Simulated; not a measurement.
# Se6TeO2, PBEsol: a self-consistent calculation at fixed positions

Program: an electronic-structure code (development build), plane waves with its own PAW datasets. The cell is a known structure type with other elements put in, at an estimated volume. It was generated, and needn't be a real material.

## Input

Lengths are in Å, energies in eV and positions fractional. Keys for the starting density, mixing and convergence are left out.

```yaml
crystal:
  lattice:
    - [6.282194, 0.0, 0.0]
    - [-1.320475, 6.174197, 0.0]
    - [-0.076813, -1.296073, 6.235754]
  atoms:
    - { symbol: Se, position: [0.0836, 0.7671, 0.6794] }
    - { symbol: Se, position: [0.9164, 0.2329, 0.3206] }
    - { symbol: Se, position: [0.3057, 0.9531, 0.2026] }
    - { symbol: Se, position: [0.6943, 0.0469, 0.7974] }
    - { symbol: Te, position: [0.0, 0.0, 0.0] }
    - { symbol: O, position: [0.5392, 0.4276, 0.5536] }
    - { symbol: O, position: [0.4608, 0.5724, 0.4464] }
    - { symbol: Se, position: [0.2282, 0.3219, 0.9101] }
    - { symbol: Se, position: [0.7718, 0.6781, 0.0899] }
kpoints:
  mp_grid: { grid: [3, 3, 3], shift: [0.0, 0.0, 0.5] }
magnetization:
  spin_polarized: false
scf:
  occupations: { method: fermi_dirac, width: 0.0116 }
  lower_state_search: "off"
hamiltonian:
  pseudopotentials: { kind: paw }
  xc: pbesol
basis:
  ecutwfc: 420
```

## Result

- Free energy: -40554.4694 eV per cell, -4506.0522 eV per atom (its zero depends on the PAW datasets)
- Energy extrapolated to zero smearing: -40554.4656 eV per cell
- Valence electrons: 124
- k-points at the start of the run: 14
- Spin: not polarised

Electrons near each atom are the smooth valence density's integral over a sphere (radii in Å: Se 1.40, Te 1.40, O 0.95). The spheres may overlap, only waves up to 11 Å⁻¹ are summed, and the values aren't ionic charges.

| Atom | Electrons |
|---|---|
| Se 1 | 14.80 |
| Se 2 | 14.80 |
| Se 3 | 14.80 |
| Se 4 | 14.80 |
| Te 5 | 14.72 |
| O 6 | 5.45 |
| O 7 | 5.45 |
| Se 8 | 14.80 |
| Se 9 | 14.80 |

Long-wave Fourier components of the smooth valence density, as its integral over the cell times exp(-iG·r), in electrons:

| h k l | d, Å | Re | Im |
|---|---|---|---|
| 0 0 1 | 6.236 | 23.6 | 0.00 |
| 1 0 0 | 6.134 | 21.8 | 0.00 |
| 0 1 0 | 6.045 | 21.6 | 0.00 |
| 0 1 -1 | 4.863 | 20.0 | 0.00 |
| 1 -1 0 | 4.862 | 15.9 | 0.00 |
| 1 0 -1 | 4.499 | 10.8 | 0.00 |
| 1 0 1 | 4.256 | 13.1 | 0.00 |
| 1 -1 1 | 4.078 | 18.2 | 0.00 |
| 0 1 1 | 3.957 | 14.1 | 0.00 |
| 1 1 0 | 3.905 | 10.4 | 0.00 |
| 1 -1 -1 | 3.629 | 24.2 | 0.00 |
| 1 1 -1 | 3.590 | 21.0 | 0.00 |
| 0 0 2 | 3.118 | -6.54 | 0.00 |
| 1 1 1 | 3.086 | -63.0 | 0.00 |

This state isn't known to be the ground state.
